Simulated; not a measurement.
# As3Tl4, PBE: a self-consistent calculation at fixed positions

Program: an electronic-structure code (development build), plane waves with its own PAW datasets. The cell is a known structure type with other elements put in, at an estimated volume. It was generated, and needn't be a real material.

## Input

Lengths are in Å, energies in eV and positions fractional. Keys for the starting density, mixing and convergence are left out.

```yaml
crystal:
  lattice:
    - [0.705218, -4.165085, 0.0]
    - [0.0, 2.14224, -3.640889]
    - [12.652286, 0.0, 0.0]
  atoms:
    - { symbol: As, position: [0.0, 0.0, 0.0] }
    - { symbol: Tl, position: [0.7142, 0.8571, 0.4287] }
    - { symbol: Tl, position: [0.2858, 0.1429, 0.5713] }
    - { symbol: Tl, position: [0.4286, 0.7143, 0.8571] }
    - { symbol: Tl, position: [0.5714, 0.2857, 0.1429] }
    - { symbol: As, position: [0.1428, 0.5714, 0.2858] }
    - { symbol: As, position: [0.8572, 0.4286, 0.7142] }
kpoints:
  mp_grid: { grid: [5, 5, 2], shift: [0.5, 0.0, 0.0] }
magnetization:
  spin_polarized: false
scf:
  occupations: { method: fermi_dirac }
  lower_state_search: "off"
hamiltonian:
  pseudopotentials: { kind: paw }
  xc: pbe
basis:
  ecutwfc: 420
```

## Result

- Free energy: -60343.4918 eV per cell, -8620.4988 eV per atom (its zero depends on the PAW datasets)
- Energy extrapolated to zero smearing: -60343.4138 eV per cell
- Valence electrons: 97
- k-points at the start of the run: 18
- Spin: not polarised

Electrons near each atom are the smooth valence density's integral over a sphere (radii in Å: As 1.40, Tl 1.40). The spheres may overlap, only waves up to 11 Å⁻¹ are summed, and the values aren't ionic charges.

| Atom | Electrons |
|---|---|
| As 1 | 13.79 |
| Tl 2 | 11.28 |
| Tl 3 | 11.28 |
| Tl 4 | 11.20 |
| Tl 5 | 11.20 |
| As 6 | 13.81 |
| As 7 | 13.81 |

Long-wave Fourier components of the smooth valence density, as its integral over the cell times exp(-iG·r), in electrons:

| h k l | d, Å | Re | Im |
|---|---|---|---|
| 0 0 1 | 12.415 | 1.18 | 0.00 |
| 0 0 2 | 6.207 | -2.02 | 0.00 |
| 0 0 3 | 4.138 | 6.43 | 0.00 |
| 0 1 0 | 3.641 | -2.41 | 0.00 |
| 1 0 1 | 3.641 | -2.40 | 0.00 |
| 1 -1 0 | 3.641 | -2.41 | 0.00 |
| 0 1 1 | 3.590 | 6.72 | 0.00 |
| 1 0 0 | 3.590 | 6.68 | 0.00 |
| 1 -1 1 | 3.590 | 6.72 | 0.00 |
| 0 1 -1 | 3.405 | 1.71 | 0.00 |
| 1 -1 -1 | 3.405 | 1.71 | 0.00 |
| 1 0 2 | 3.405 | 1.71 | 0.00 |
| 1 -1 2 | 3.284 | 6.91 | 0.00 |
| 0 1 2 | 3.284 | 6.91 | 0.00 |

This state isn't known to be the ground state.
